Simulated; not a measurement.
# C31, r2SCAN: a self-consistent calculation at fixed positions

Program: an electronic-structure code (development build), plane waves with its own PAW datasets. The cell is a crystal's, with a point defect. It was generated, and needn't be a real material.

## Input

Lengths are in Å, energies in eV and positions fractional. Keys for the starting density, mixing and convergence are left out.

```yaml
crystal:
  lattice:
    - [-3.59216449, 3.59216449, 3.59216449]
    - [3.59216449, -3.59216449, 3.59216449]
    - [3.59216449, 3.59216449, -3.59216449]
  atoms:
    - { symbol: C, position: [0.0, 0.25, 0.75] }
    - { symbol: C, position: [0.0, 0.5, 0.5] }
    - { symbol: C, position: [0.0, 0.75, 0.25] }
    - { symbol: C, position: [0.25, 0.0, 0.75] }
    - { symbol: C, position: [0.25, 0.25, 0.5] }
    - { symbol: C, position: [0.25, 0.5, 0.25] }
    - { symbol: C, position: [0.25, 0.75, 0.0] }
    - { symbol: C, position: [0.5, 0.0, 0.5] }
    - { symbol: C, position: [0.5, 0.25, 0.25] }
    - { symbol: C, position: [0.5, 0.5, 0.0] }
    - { symbol: C, position: [0.5, 0.75, 0.75] }
    - { symbol: C, position: [0.75, 0.0, 0.25] }
    - { symbol: C, position: [0.75, 0.25, 0.0] }
    - { symbol: C, position: [0.75, 0.5, 0.75] }
    - { symbol: C, position: [0.75, 0.75, 0.5] }
    - { symbol: C, position: [0.26988343, 0.26988343, 0.26988343], spin: 0.5 }
    - { symbol: C, position: [0.25, 0.5, 0.0] }
    - { symbol: C, position: [0.25, 0.75, 0.75] }
    - { symbol: C, position: [0.25, 0.0, 0.5] }
    - { symbol: C, position: [0.5, 0.25, 0.0] }
    - { symbol: C, position: [0.5, 0.5, 0.75] }
    - { symbol: C, position: [0.5, 0.75, 0.5] }
    - { symbol: C, position: [0.5, 0.0, 0.25] }
    - { symbol: C, position: [0.75, 0.25, 0.75] }
    - { symbol: C, position: [0.75, 0.5, 0.5] }
    - { symbol: C, position: [0.75, 0.75, 0.25] }
    - { symbol: C, position: [0.73011657, 0.0, 0.0], spin: 0.5 }
    - { symbol: C, position: [0.0, 0.25, 0.5] }
    - { symbol: C, position: [0.0, 0.5, 0.25] }
    - { symbol: C, position: [0.0, 0.73011657, 0.0], spin: 0.5 }
    - { symbol: C, position: [0.0, 0.0, 0.73011657], spin: 0.5 }
kpoints:
  mp_grid: { grid: [4, 4, 4], shift: [0.5, 0.5, 0.5] }
magnetization:
  spin_polarized: true
scf:
  occupations: { method: fermi_dirac }
hamiltonian:
  pseudopotentials: { kind: paw }
  xc: r2scan
basis:
  ecutwfc: 500
```

## Result

- Free energy: -7791.6434 eV per cell, -251.3433 eV per atom (its zero depends on the PAW datasets)
- Energy extrapolated to zero smearing: -7791.6403 eV per cell
- Valence electrons: 124
- k-points at the start of the run: 32 (the crystal's symmetry wasn't imposed)
- Spin: collinear
- Total spin moment of the cell: about 0.0 μB

Electrons near each atom are the smooth valence density's integral over a sphere (radii in Å: C 1.06). The spheres may overlap, only waves up to 11 Å⁻¹ are summed, and the values aren't ionic charges. The spin moments are the program's own, from other spheres that don't overlap.

| Atom | Electrons | Spin moment, μB |
|---|---|---|
| C 1 | 4.69 | -0.01 |
| C 2 | 4.66 | 0.00 |
| C 3 | 4.69 | -0.01 |
| C 4 | 4.69 | -0.01 |
| C 5 | 4.69 | 0.01 |
| C 6 | 4.69 | 0.01 |
| C 7 | 4.69 | -0.01 |
| C 8 | 4.65 | 0.00 |
| C 9 | 4.69 | 0.01 |
| C 10 | 4.65 | 0.00 |
| C 11 | 4.69 | 0.01 |
| C 12 | 4.69 | 0.01 |
| C 13 | 4.69 | 0.01 |
| C 14 | 4.69 | -0.01 |
| C 15 | 4.69 | -0.01 |
| C 16 | 4.42 | -0.30 |
| C 17 | 4.65 | 0.02 |
| C 18 | 4.65 | -0.02 |
| C 19 | 4.65 | 0.02 |
| C 20 | 4.65 | -0.02 |
| C 21 | 4.65 | -0.02 |
| C 22 | 4.65 | -0.02 |
| C 23 | 4.65 | -0.02 |
| C 24 | 4.65 | 0.02 |
| C 25 | 4.65 | -0.02 |
| C 26 | 4.65 | 0.02 |
| C 27 | 4.42 | -0.30 |
| C 28 | 4.65 | 0.02 |
| C 29 | 4.65 | 0.02 |
| C 30 | 4.42 | 0.30 |
| C 31 | 4.42 | 0.30 |

Long-wave Fourier components of the smooth valence density, as its integral over the cell times exp(-iG·r), in electrons:

| h k l | d, Å | Re | Im |
|---|---|---|---|
| 0 0 1 | 5.080 | -3.99 | 0.00 |
| 0 1 0 | 5.080 | -3.99 | 0.00 |
| 0 1 -1 | 5.080 | -3.99 | 0.00 |
| 1 0 0 | 5.080 | -3.99 | 0.00 |
| 1 0 -1 | 5.080 | -3.99 | 0.00 |
| 1 -1 0 | 5.080 | -3.99 | 0.00 |
| 1 1 -1 | 3.592 | -3.96 | 0.00 |
| 1 -1 1 | 3.592 | -3.96 | 0.00 |
| 1 -1 -1 | 3.592 | -3.92 | 0.00 |
| 0 1 1 | 2.933 | -2.69 | 0.50 |
| 0 1 -2 | 2.933 | -2.72 | 0.49 |
| 0 2 -1 | 2.933 | -2.72 | -0.49 |
| 1 0 1 | 2.933 | -2.72 | 0.49 |
| 1 1 0 | 2.933 | -2.72 | 0.49 |

This state isn't known to be the ground state.
